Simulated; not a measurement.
# P4BaAs2, PBE: a self-consistent calculation at fixed positions

Program: an electronic-structure code (development build), plane waves with its own PAW datasets. The cell is a known structure type with other elements put in, at an estimated volume. It was generated, and needn't be a real material.

## Input

Lengths are in Å, energies in eV and positions fractional. Keys for the starting density, mixing and convergence are left out.

```yaml
crystal:
  lattice:
    - [2.2237, 3.851559, 0.0]
    - [-2.2237, 3.851559, 0.0]
    - [0.0, -2.567706, 8.569521]
  atoms:
    - { symbol: P, position: [0.1438, 0.1438, 0.4314] }
    - { symbol: P, position: [0.8562, 0.8562, 0.5686] }
    - { symbol: P, position: [0.4423, 0.4423, 0.3269] }
    - { symbol: P, position: [0.5577, 0.5577, 0.6731] }
    - { symbol: Ba, position: [0.0, 0.0, 0.0] }
    - { symbol: As, position: [0.2436, 0.2436, 0.7308] }
    - { symbol: As, position: [0.7564, 0.7564, 0.2692] }
kpoints:
  mp_grid: { grid: [5, 5, 2], shift: [0.5, 0.5, 0.5] }
magnetization:
  spin_polarized: false
scf:
  occupations: { method: fermi_dirac }
  lower_state_search: "off"
hamiltonian:
  pseudopotentials: { kind: paw }
  xc: pbe
basis:
  ecutwfc: 420
```

## Result

- Free energy: -18682.9812 eV per cell, -2668.9973 eV per atom (its zero depends on the PAW datasets)
- Energy extrapolated to zero smearing: -18682.9165 eV per cell
- Valence electrons: 60
- k-points at the start of the run: 15
- Spin: not polarised

Electrons near each atom are the smooth valence density's integral over a sphere (radii in Å: P 1.39, Ba 1.40, As 1.40). The spheres may overlap, only waves up to 11 Å⁻¹ are summed, and the values aren't ionic charges.

| Atom | Electrons |
|---|---|
| P 1 | 4.30 |
| P 2 | 4.30 |
| P 3 | 4.34 |
| P 4 | 4.34 |
| Ba 5 | 7.36 |
| As 6 | 14.03 |
| As 7 | 14.03 |

Long-wave Fourier components of the smooth valence density, as its integral over the cell times exp(-iG·r), in electrons:

| h k l | d, Å | Re | Im |
|---|---|---|---|
| 0 0 1 | 8.569 | -7.00 | 0.00 |
| 0 0 2 | 4.285 | -17.4 | 0.00 |
| 0 1 0 | 3.809 | 4.06 | 0.00 |
| 1 0 0 | 3.809 | 4.06 | 0.00 |
| 1 1 -1 | 3.809 | 4.06 | 0.00 |
| 0 1 -1 | 3.689 | -15.2 | 0.00 |
| 1 0 -1 | 3.689 | -15.2 | 0.00 |
| 1 1 0 | 3.689 | -15.2 | 0.00 |
| 1 1 -2 | 3.304 | 21.8 | 0.00 |
| 0 1 1 | 3.304 | 21.8 | 0.00 |
| 1 0 1 | 3.304 | 21.8 | 0.00 |
| 0 1 -2 | 3.083 | 7.76 | 0.00 |
| 1 0 -2 | 3.083 | 7.76 | 0.00 |
| 1 1 1 | 3.083 | 7.75 | 0.00 |

This state isn't known to be the ground state.
